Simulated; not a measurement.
# Rb2Br6W, PBE: a self-consistent calculation at fixed positions

Program: an electronic-structure code (development build), plane waves with its own PAW datasets. The cell is strained, with displaced atoms. It was generated, and needn't be a real material.

## Input

Lengths are in Å, energies in eV and positions fractional. Keys for the starting density, mixing and convergence are left out.

```yaml
crystal:
  lattice:
    - [-0.002806, 5.275381, 5.283961]
    - [5.301799, -0.005732, 5.286887]
    - [5.311626, 5.288134, -0.015559]
  atoms:
    - { symbol: Rb, position: [0.253225, 0.250585, 0.234135] }
    - { symbol: Rb, position: [0.752585, 0.748125, 0.731762] }
    - { symbol: Br, position: [0.76621, 0.238558, 0.235285] }
    - { symbol: Br, position: [0.240831, 0.766064, 0.249941] }
    - { symbol: Br, position: [0.226295, 0.758956, 0.764374] }
    - { symbol: Br, position: [0.748703, 0.244734, 0.745236] }
    - { symbol: Br, position: [0.224304, 0.239501, 0.759716] }
    - { symbol: Br, position: [0.753535, 0.759586, 0.242229] }
    - { symbol: W, position: [0.989379, 0.000854, 0.014414] }
kpoints:
  mp_grid: { grid: [3, 3, 3], shift: [0.0, 0.0, 0.0] }
magnetization:
  spin_polarized: false
scf:
  occupations: { method: fermi_dirac }
  lower_state_search: "off"
hamiltonian:
  pseudopotentials: { kind: paw }
  xc: pbe
basis:
  ecutwfc: 420
```

## Result

- Free energy: -33627.8601 eV per cell, -3736.4289 eV per atom (its zero depends on the PAW datasets)
- Energy extrapolated to zero smearing: -33627.7177 eV per cell
- Valence electrons: 74
- k-points at the start of the run: 14
- Spin: not polarised

Electrons near each atom are the smooth valence density's integral over a sphere (radii in Å: Rb 1.40, Br 1.40, W 1.40). The spheres may overlap, only waves up to 11 Å⁻¹ are summed, and the values aren't ionic charges.

| Atom | Electrons |
|---|---|
| Rb 1 | 7.44 |
| Rb 2 | 7.44 |
| Br 3 | 6.16 |
| Br 4 | 6.10 |
| Br 5 | 6.10 |
| Br 6 | 6.07 |
| Br 7 | 6.13 |
| Br 8 | 6.12 |
| W 9 | 12.24 |

Long-wave Fourier components of the smooth valence density, as its integral over the cell times exp(-iG·r), in electrons:

| h k l | d, Å | Re | Im |
|---|---|---|---|
| 0 0 1 | 6.129 | 13.0 | -0.97 |
| 0 1 0 | 6.114 | 13.7 | -0.07 |
| 1 0 0 | 6.109 | 14.3 | 0.87 |
| 1 1 1 | 6.105 | 12.7 | -0.16 |
| 0 1 1 | 5.308 | 8.42 | -2.88 |
| 1 1 0 | 5.293 | 8.39 | 0.43 |
| 1 0 1 | 5.285 | 8.21 | -1.04 |
| 1 0 -1 | 3.753 | 11.5 | -0.55 |
| 1 1 2 | 3.748 | 11.1 | 0.98 |
| 0 1 -1 | 3.746 | 11.3 | 0.06 |
| 1 2 1 | 3.744 | 11.4 | -0.32 |
| 1 -1 0 | 3.743 | 11.5 | 0.28 |
| 2 1 1 | 3.733 | 11.5 | 0.12 |
| 0 1 2 | 3.203 | 5.91 | -1.44 |

This state isn't known to be the ground state.
